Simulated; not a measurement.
# Co2Rh6BaPr, r2SCAN: a self-consistent calculation at fixed positions

Program: an electronic-structure code (development build), plane waves with its own PAW datasets. The cell is a known structure type with other elements put in, at an estimated volume. It was generated, and needn't be a real material.

## Input

Lengths are in Å, energies in eV and positions fractional. Keys for the starting density, mixing and convergence are left out.

```yaml
crystal:
  lattice:
    - [4.203211, 0.0, 0.0]
    - [0.0, 4.203211, 0.0]
    - [0.0, 0.0, 8.207669]
  atoms:
    - { symbol: Co, position: [0.5, 0.5, 0.25] }
    - { symbol: Co, position: [0.5, 0.5, 0.75] }
    - { symbol: Rh, position: [0.5, 0.0, 0.2217] }
    - { symbol: Rh, position: [0.0, 0.5, 0.2217] }
    - { symbol: Rh, position: [0.5, 0.0, 0.7783] }
    - { symbol: Rh, position: [0.0, 0.5, 0.7783] }
    - { symbol: Ba, position: [0.0, 0.0, 0.0] }
    - { symbol: Pr, position: [0.0, 0.0, 0.5] }
    - { symbol: Rh, position: [0.5, 0.5, 0.0] }
    - { symbol: Rh, position: [0.5, 0.5, 0.5] }
kpoints:
  mp_grid: { grid: [4, 4, 3], shift: [0.5, 0.5, 0.0] }
magnetization:
  spin_polarized: false
scf:
  occupations: { method: fermi_dirac }
  lower_state_search: standard
hamiltonian:
  pseudopotentials: { kind: paw }
  xc: r2scan
basis:
  ecutwfc: 500
```

## Result

- Free energy: -61656.0191 eV per cell, -6165.6019 eV per atom (its zero depends on the PAW datasets)
- Energy extrapolated to zero smearing: -61655.6444 eV per cell
- Valence electrons: 159
- k-points at the start of the run: 6
- Spin: not polarised

Electrons near each atom are the smooth valence density's integral over a sphere (radii in Å: Co 1.39, Rh 1.40, Ba 1.40, Pr 1.40). The spheres may overlap, only waves up to 11 Å⁻¹ are summed, and the values aren't ionic charges.

| Atom | Electrons |
|---|---|
| Co 1 | 19.47 |
| Co 2 | 19.47 |
| Rh 3 | 16.95 |
| Rh 4 | 16.95 |
| Rh 5 | 16.95 |
| Rh 6 | 16.95 |
| Ba 7 | 7.90 |
| Pr 8 | 10.44 |
| Rh 9 | 17.17 |
| Rh 10 | 16.94 |

Long-wave Fourier components of the smooth valence density, as its integral over the cell times exp(-iG·r), in electrons:

| h k l | d, Å | Re | Im |
|---|---|---|---|
| 0 0 1 | 8.208 | 8.39 | 0.00 |
| 0 1 0 | 4.203 | -41.7 | 0.00 |
| 1 0 0 | 4.203 | -41.7 | 0.00 |
| 0 0 2 | 4.104 | -38.3 | 0.00 |
| 0 1 1 | 3.741 | -2.36 | 0.00 |
| 0 1 -1 | 3.741 | -2.36 | 0.00 |
| 1 0 1 | 3.741 | -2.36 | 0.00 |
| 1 0 -1 | 3.741 | -2.36 | 0.00 |
| 1 1 0 | 2.972 | 12.5 | 0.00 |
| 1 -1 0 | 2.972 | 12.5 | 0.00 |
| 0 1 2 | 2.936 | 12.5 | 0.00 |
| 0 1 -2 | 2.936 | 12.5 | 0.00 |
| 1 0 2 | 2.936 | 12.5 | 0.00 |
| 1 0 -2 | 2.936 | 12.5 | 0.00 |

This state isn't known to be the ground state.
